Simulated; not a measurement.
# Bi2Ag2Br2O2, r2SCAN: a self-consistent calculation at fixed positions

Program: an electronic-structure code (development build), plane waves with its own PAW datasets. The cell is a known structure type with other elements put in, at an estimated volume. It was generated, and needn't be a real material.

## Input

Lengths are in Å, energies in eV and positions fractional. Keys for the starting density, mixing and convergence are left out.

```yaml
crystal:
  lattice:
    - [4.03338, 0.0, 0.0]
    - [0.0, 4.03338, 0.0]
    - [0.0, 0.0, 11.215653]
  atoms:
    - { symbol: Bi, position: [0.25, 0.25, 0.8912] }
    - { symbol: Bi, position: [0.75, 0.75, 0.1088] }
    - { symbol: Ag, position: [0.25, 0.25, 0.3447] }
    - { symbol: Ag, position: [0.75, 0.75, 0.6553] }
    - { symbol: Br, position: [0.25, 0.25, 0.596] }
    - { symbol: Br, position: [0.75, 0.75, 0.404] }
    - { symbol: O, position: [0.75, 0.25, 0.0] }
    - { symbol: O, position: [0.25, 0.75, 0.0] }
kpoints:
  mp_grid: { grid: [5, 5, 2], shift: [0.0, 0.0, 0.0] }
magnetization:
  spin_polarized: false
scf:
  occupations: { method: fermi_dirac }
  lower_state_search: "off"
hamiltonian:
  pseudopotentials: { kind: paw }
  xc: r2scan
basis:
  ecutwfc: 500
```

## Result

- Free energy: -46751.1952 eV per cell, -5843.8994 eV per atom (its zero depends on the PAW datasets)
- Energy extrapolated to zero smearing: -46751.1341 eV per cell
- Valence electrons: 94
- k-points at the start of the run: 12
- Spin: not polarised

Electrons near each atom are the smooth valence density's integral over a sphere (radii in Å: Bi 1.40, Ag 1.40, Br 1.40, O 0.95). The spheres may overlap, only waves up to 11 Å⁻¹ are summed, and the values aren't ionic charges.

| Atom | Electrons |
|---|---|
| Bi 1 | 12.60 |
| Bi 2 | 12.60 |
| Ag 3 | 17.86 |
| Ag 4 | 17.86 |
| Br 5 | 6.10 |
| Br 6 | 6.10 |
| O 7 | 5.63 |
| O 8 | 5.63 |

Long-wave Fourier components of the smooth valence density, as its integral over the cell times exp(-iG·r), in electrons:

| h k l | d, Å | Re | Im |
|---|---|---|---|
| 0 0 1 | 11.216 | 2.22 | 0.00 |
| 0 0 2 | 5.608 | 7.41 | 0.00 |
| 0 1 1 | 3.795 | -7.33 | 0.00 |
| 0 1 -1 | 3.795 | 7.33 | 0.00 |
| 1 0 1 | 3.795 | -7.33 | 0.00 |
| 1 0 -1 | 3.795 | 7.33 | 0.00 |
| 0 0 3 | 3.739 | 31.3 | 0.00 |
| 0 1 2 | 3.274 | 35.4 | 0.00 |
| 0 1 -2 | 3.274 | -35.4 | 0.00 |
| 1 0 2 | 3.274 | 35.4 | 0.00 |
| 1 0 -2 | 3.274 | -35.4 | 0.00 |
| 1 1 0 | 2.852 | -35.7 | 0.00 |
| 1 -1 0 | 2.852 | 35.7 | 0.00 |
| 0 0 4 | 2.804 | -26.1 | 0.00 |

This state isn't known to be the ground state.
